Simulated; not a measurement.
# O7Ca3Mn2, r2SCAN: a self-consistent calculation at fixed positions

Program: an electronic-structure code (development build), plane waves with its own PAW datasets. The cell is strained, with displaced atoms. It was generated, and needn't be a real material.

## Input

Lengths are in Å, energies in eV and positions fractional. Keys for the starting density, mixing and convergence are left out.

```yaml
crystal:
  lattice:
    - [-0.025576, 3.76891, -0.004801]
    - [3.723083, -0.025576, -0.115572]
    - [2.153458, 1.884325, -9.937967]
  atoms:
    - { symbol: O, position: [0.98386, 0.937863, 0.015206] }
    - { symbol: Ca, position: [0.32224, 0.29388, 0.37786] }
    - { symbol: Ca, position: [0.631883, 0.680099, 0.6192] }
    - { symbol: O, position: [0.605322, 0.085628, 0.826167] }
    - { symbol: O, position: [0.028107, 0.628973, 0.815784] }
    - { symbol: O, position: [0.397165, 0.912902, 0.188521] }
    - { symbol: O, position: [0.906525, 0.44864, 0.183393] }
    - { symbol: Mn, position: [0.088888, 0.131455, 0.79249] }
    - { symbol: Mn, position: [0.969945, 0.912051, 0.187419] }
    - { symbol: O, position: [0.167609, 0.253806, 0.59986] }
    - { symbol: O, position: [0.786901, 0.804923, 0.41621] }
    - { symbol: Ca, position: [0.505029, 0.540267, 0.008182] }
kpoints:
  mp_grid: { grid: [5, 5, 2], shift: [0.5, 0.5, 0.0] }
magnetization:
  spin_polarized: false
scf:
  occupations: { method: fermi_dirac }
  lower_state_search: "off"
hamiltonian:
  pseudopotentials: { kind: paw }
  xc: r2scan
basis:
  ecutwfc: 500
```

## Result

- Free energy: -17260.7835 eV per cell, -1438.3986 eV per atom (its zero depends on the PAW datasets)
- Energy extrapolated to zero smearing: -17260.5736 eV per cell
- Valence electrons: 102
- k-points at the start of the run: 26
- Spin: not polarised

Electrons near each atom are the smooth valence density's integral over a sphere (radii in Å: O 0.95, Ca 1.40, Mn 1.40). The spheres may overlap, only waves up to 11 Å⁻¹ are summed, and the values aren't ionic charges.

| Atom | Electrons |
|---|---|
| O 1 | 5.75 |
| Ca 2 | 8.46 |
| Ca 3 | 8.69 |
| O 4 | 5.73 |
| O 5 | 5.72 |
| O 6 | 5.85 |
| O 7 | 5.78 |
| Mn 8 | 15.76 |
| Mn 9 | 16.76 |
| O 10 | 5.69 |
| O 11 | 5.67 |
| Ca 12 | 8.51 |

Long-wave Fourier components of the smooth valence density, as its integral over the cell times exp(-iG·r), in electrons:

| h k l | d, Å | Re | Im |
|---|---|---|---|
| 0 0 1 | 9.864 | 10.7 | -0.26 |
| 0 0 2 | 4.932 | -15.9 | -4.10 |
| 1 0 1 | 3.704 | 11.3 | 0.47 |
| 1 0 0 | 3.700 | 16.9 | -1.67 |
| 0 1 1 | 3.695 | 17.0 | 2.19 |
| 0 1 0 | 3.613 | 12.9 | 2.57 |
| 0 1 2 | 3.325 | -2.38 | 6.41 |
| 0 0 3 | 3.288 | -15.8 | -4.57 |
| 1 0 2 | 3.274 | -12.3 | 1.55 |
| 1 0 -1 | 3.265 | 4.12 | 1.31 |
| 0 1 -1 | 3.154 | -4.27 | 5.98 |
| 0 1 3 | 2.793 | -21.7 | -3.31 |
| 1 0 3 | 2.729 | -22.1 | -4.65 |
| 1 0 -2 | 2.721 | -18.3 | 6.73 |

This state isn't known to be the ground state.
